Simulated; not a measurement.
# In8Ni2La2, r2SCAN: a self-consistent calculation at fixed positions

Program: an electronic-structure code (development build), plane waves with its own PAW datasets. The cell is disordered. It was generated, and needn't be a real material.

## Input

Lengths are in Å, energies in eV and positions fractional. Keys for the starting density, mixing and convergence are left out.

```yaml
crystal:
  lattice:
    - [7.026283, -1.632189, -0.187563]
    - [-0.410391, 7.56512, 0.499163]
    - [0.145024, 0.375628, 5.774503]
  atoms:
    - { symbol: In, position: [0.367599, 0.56145, 0.644072] }
    - { symbol: In, position: [0.723525, 0.121392, 0.087085] }
    - { symbol: Ni, position: [0.185846, 0.449326, 0.260014] }
    - { symbol: Ni, position: [0.328124, 0.969745, 0.795403] }
    - { symbol: In, position: [0.997051, 0.431132, 0.853919] }
    - { symbol: In, position: [0.058483, 0.741106, 0.095087] }
    - { symbol: In, position: [0.14395, 0.125153, 0.09569] }
    - { symbol: In, position: [0.083962, 0.163345, 0.608373] }
    - { symbol: La, position: [0.601669, 0.680879, 0.097569] }
    - { symbol: La, position: [0.633065, 0.302325, 0.52998] }
    - { symbol: In, position: [0.379099, 0.924848, 0.344382] }
    - { symbol: In, position: [0.721491, 0.900137, 0.576657] }
kpoints:
  mp_grid: { grid: [3, 3, 3], shift: [0.5, 0.5, 0.0] }
magnetization:
  spin_polarized: false
scf:
  occupations: { method: fermi_dirac, width: 0.0364 }
  lower_state_search: "off"
hamiltonian:
  pseudopotentials: { kind: paw }
  xc: r2scan
basis:
  ecutwfc: 500
```

## Result

- Free energy: -69113.9031 eV per cell, -5759.4919 eV per atom (its zero depends on the PAW datasets)
- Energy extrapolated to zero smearing: -69113.8866 eV per cell
- Valence electrons: 162
- k-points at the start of the run: 14
- Spin: not polarised

Electrons near each atom are the smooth valence density's integral over a sphere (radii in Å: In 1.40, Ni 1.38, La 1.40). The spheres may overlap, only waves up to 11 Å⁻¹ are summed, and the values aren't ionic charges.

| Atom | Electrons |
|---|---|
| In 1 | 11.57 |
| In 2 | 11.57 |
| Ni 3 | 17.48 |
| Ni 4 | 17.40 |
| In 5 | 11.63 |
| In 6 | 11.59 |
| In 7 | 11.57 |
| In 8 | 11.56 |
| La 9 | 8.24 |
| La 10 | 8.22 |
| In 11 | 11.65 |
| In 12 | 11.54 |

Long-wave Fourier components of the smooth valence density, as its integral over the cell times exp(-iG·r), in electrons:

| h k l | d, Å | Re | Im |
|---|---|---|---|
| 0 1 0 | 7.228 | 14.4 | -5.41 |
| 1 0 0 | 6.926 | 5.01 | -31.5 |
| 1 -1 0 | 5.893 | -13.6 | 22.6 |
| 0 0 1 | 5.739 | 5.32 | -1.52 |
| 0 1 1 | 4.808 | 2.58 | 11.9 |
| 1 0 1 | 4.465 | 15.2 | -7.65 |
| 1 1 0 | 4.421 | -13.3 | -11.5 |
| 1 0 -1 | 4.375 | 20.2 | 3.95 |
| 1 -1 -1 | 4.305 | -17.6 | -12.4 |
| 0 1 -1 | 4.235 | -0.56 | -6.55 |
| 1 -1 1 | 3.942 | -1.55 | -13.1 |
| 1 1 1 | 3.670 | 17.7 | -0.43 |
| 1 -2 0 | 3.651 | -13.3 | -22.7 |
| 0 2 0 | 3.614 | 25.4 | 3.17 |

This state isn't known to be the ground state.
